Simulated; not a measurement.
# Ag2O4Rb2, HSE06: a self-consistent calculation at fixed positions

Program: an electronic-structure code (development build), plane waves with its own PAW datasets. The cell is a known structure type with other elements put in, at an estimated volume, with no exact symmetry. It was generated, and needn't be a real material.

## Input

Lengths are in Å, energies in eV and positions fractional. Keys for the starting density, mixing and convergence are left out.

```yaml
crystal:
  lattice:
    - [4.86493665, 0.00186659, -0.01167015]
    - [2.43012078, -6.182521, 0.03901296]
    - [0.01325754, 0.04052045, -5.48739391]
  atoms:
    - { symbol: Ag, position: [0.037745, 0.982562, 0.73351] }
    - { symbol: Ag, position: [0.975143, 0.031487, 0.235714] }
    - { symbol: O, position: [0.063032, 0.80873, 0.987971] }
    - { symbol: O, position: [0.880088, 0.2327, 0.495104] }
    - { symbol: O, position: [0.913165, 0.201897, 0.993151] }
    - { symbol: O, position: [0.086227, 0.805177, 0.487082] }
    - { symbol: Rb, position: [0.29499, 0.400413, 0.719171] }
    - { symbol: Rb, position: [0.690582, 0.624946, 0.248419] }
kpoints:
  mp_grid: { grid: [2, 2, 2], shift: [0, 0, 0] }
magnetization:
  spin_polarized: false
scf:
  occupations: { method: fermi_dirac }
hamiltonian:
  pseudopotentials: { kind: paw }
  xc: hse06
basis:
  ecutwfc: 420
```

## Result

The hybrid ran on the mesh above. Its free energy and density were then corrected to a 4×3×4 mesh, by adding the change that a PBE run showed between the two meshes.

- Free energy: -23987.7814 eV per cell, -2998.4727 eV per atom (its zero depends on the PAW datasets)
- Valence electrons: 80
- k-points at the start of the run: 8
- Spin: not polarised

Electrons near each atom are the smooth valence density's integral over a sphere (radii in Å: Ag 1.40, O 0.95, Rb 1.40). The spheres may overlap, only waves up to 11 Å⁻¹ are summed, and the values aren't ionic charges.

| Atom | Electrons |
|---|---|
| Ag 1 | 19.45 |
| Ag 2 | 19.48 |
| O 3 | 5.79 |
| O 4 | 5.70 |
| O 5 | 5.86 |
| O 6 | 5.84 |
| Rb 7 | 7.48 |
| Rb 8 | 7.47 |

Long-wave Fourier components of the smooth valence density, as the integral over the cell of the density times exp(-iG·r), in electrons:

| h k l | d, Å | Re | Im |
|---|---|---|---|
| 0 1 0 | 6.183 | 28.8 | -1.06 |
| 0 0 1 | 5.487 | -1.51 | -0.11 |
| 1 0 0 | 4.528 | 44.6 | 0.24 |
| 1 1 0 | 4.526 | 42.4 | -2.25 |
| 0 1 -1 | 4.134 | -1.24 | 0.73 |
| 0 1 1 | 4.074 | 4.67 | 0.16 |
| 1 0 1 | 3.510 | 15.7 | 1.61 |
| 1 1 -1 | 3.493 | 7.64 | -0.64 |
| 1 1 1 | 3.490 | -8.38 | -0.20 |
| 1 0 -1 | 3.476 | -13.5 | 1.01 |
| 1 -1 0 | 3.146 | 26.6 | 0.05 |
| 1 2 0 | 3.144 | 24.9 | -3.64 |
| 0 2 0 | 3.091 | 10.0 | 0.11 |
| 1 -1 1 | 2.746 | 5.71 | 0.55 |

This state isn't known to be the ground state.
